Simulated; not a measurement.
# Ca2Mo2O8, PBE with spin-orbit coupling: a self-consistent calculation at fixed positions

Program: an electronic-structure code (development build), plane waves with its own PAW datasets. The cell is strained, with displaced atoms. It was generated, and needn't be a real material.

## Input

Lengths are in Å, energies in eV and positions fractional. Keys for the starting density, mixing and convergence are left out.

```yaml
crystal:
  lattice:
    - [-0.092894, 5.238127, 0.053613]
    - [5.392135, -0.092894, 0.085382]
    - [2.55622, 2.513968, -5.50421]
  atoms:
    - { symbol: Ca, position: [0.908382, 0.621311, 0.756832] }
    - { symbol: Ca, position: [0.114467, 0.370418, 0.256251] }
    - { symbol: Mo, position: [0.388632, 0.117179, 0.751663] }
    - { symbol: Mo, position: [0.64103, 0.880939, 0.233509] }
    - { symbol: O, position: [0.693687, 0.369017, 0.582638] }
    - { symbol: O, position: [0.868004, 0.733454, 0.088817] }
    - { symbol: O, position: [0.214003, 0.073288, 0.574627] }
    - { symbol: O, position: [0.567554, 0.199922, 0.089179] }
    - { symbol: O, position: [0.300915, 0.633423, 0.43454] }
    - { symbol: O, position: [0.12272, 0.275323, 0.922178] }
    - { symbol: O, position: [0.808835, 0.948142, 0.412536] }
    - { symbol: O, position: [0.464489, 0.809991, 0.921151] }
kpoints:
  mp_grid: { grid: [4, 4, 3], shift: [0.5, 0.5, 0.0] }
magnetization:
  noncollinear: true
  spin_orbit: true
scf:
  occupations: { method: fermi_dirac }
hamiltonian:
  pseudopotentials: { kind: paw_fr }
  xc: pbe
basis:
  ecutwfc: 420
```

## Result

- Free energy: -18097.4561 eV per cell, -1508.1213 eV per atom (its zero depends on the PAW datasets)
- Energy extrapolated to zero smearing: -18097.4561 eV per cell
- Valence electrons: 96
- k-points at the start of the run: 24
- Spin: spinor wavefunctions, with every site's spin moment under 0.01 μB

Electrons near each atom are the smooth valence density's integral over a sphere (radii in Å: Ca 1.40, Mo 1.40, O 0.95). The spheres may overlap, only waves up to 11 Å⁻¹ are summed, and the values aren't ionic charges.

| Atom | Electrons |
|---|---|
| Ca 1 | 8.49 |
| Ca 2 | 8.47 |
| Mo 3 | 14.09 |
| Mo 4 | 14.41 |
| O 5 | 5.77 |
| O 6 | 5.91 |
| O 7 | 5.74 |
| O 8 | 5.76 |
| O 9 | 5.69 |
| O 10 | 5.69 |
| O 11 | 5.71 |
| O 12 | 5.75 |

Long-wave Fourier components of the smooth valence density, as its integral over the cell times exp(-iG·r), in electrons:

| h k l | d, Å | Re | Im |
|---|---|---|---|
| 0 0 1 | 5.571 | 0.83 | -0.46 |
| 0 1 0 | 4.914 | 9.88 | -0.92 |
| 0 1 1 | 4.788 | 9.89 | 0.23 |
| 1 0 0 | 4.778 | -5.73 | 1.40 |
| 1 0 1 | 4.699 | 9.22 | 1.27 |
| 1 -1 0 | 3.823 | -0.76 | 0.97 |
| 1 1 1 | 3.689 | -1.97 | -0.86 |
| 1 -1 1 | 3.163 | 25.8 | -1.81 |
| 1 -1 -1 | 3.141 | -28.1 | 4.14 |
| 1 1 0 | 3.131 | -27.0 | 2.15 |
| 0 1 -1 | 3.106 | -6.81 | 1.98 |
| 1 0 -1 | 3.060 | -11.1 | 3.35 |
| 1 1 2 | 3.024 | 28.9 | -2.65 |
| 0 1 2 | 3.011 | -8.16 | -0.52 |

This state isn't known to be the ground state.
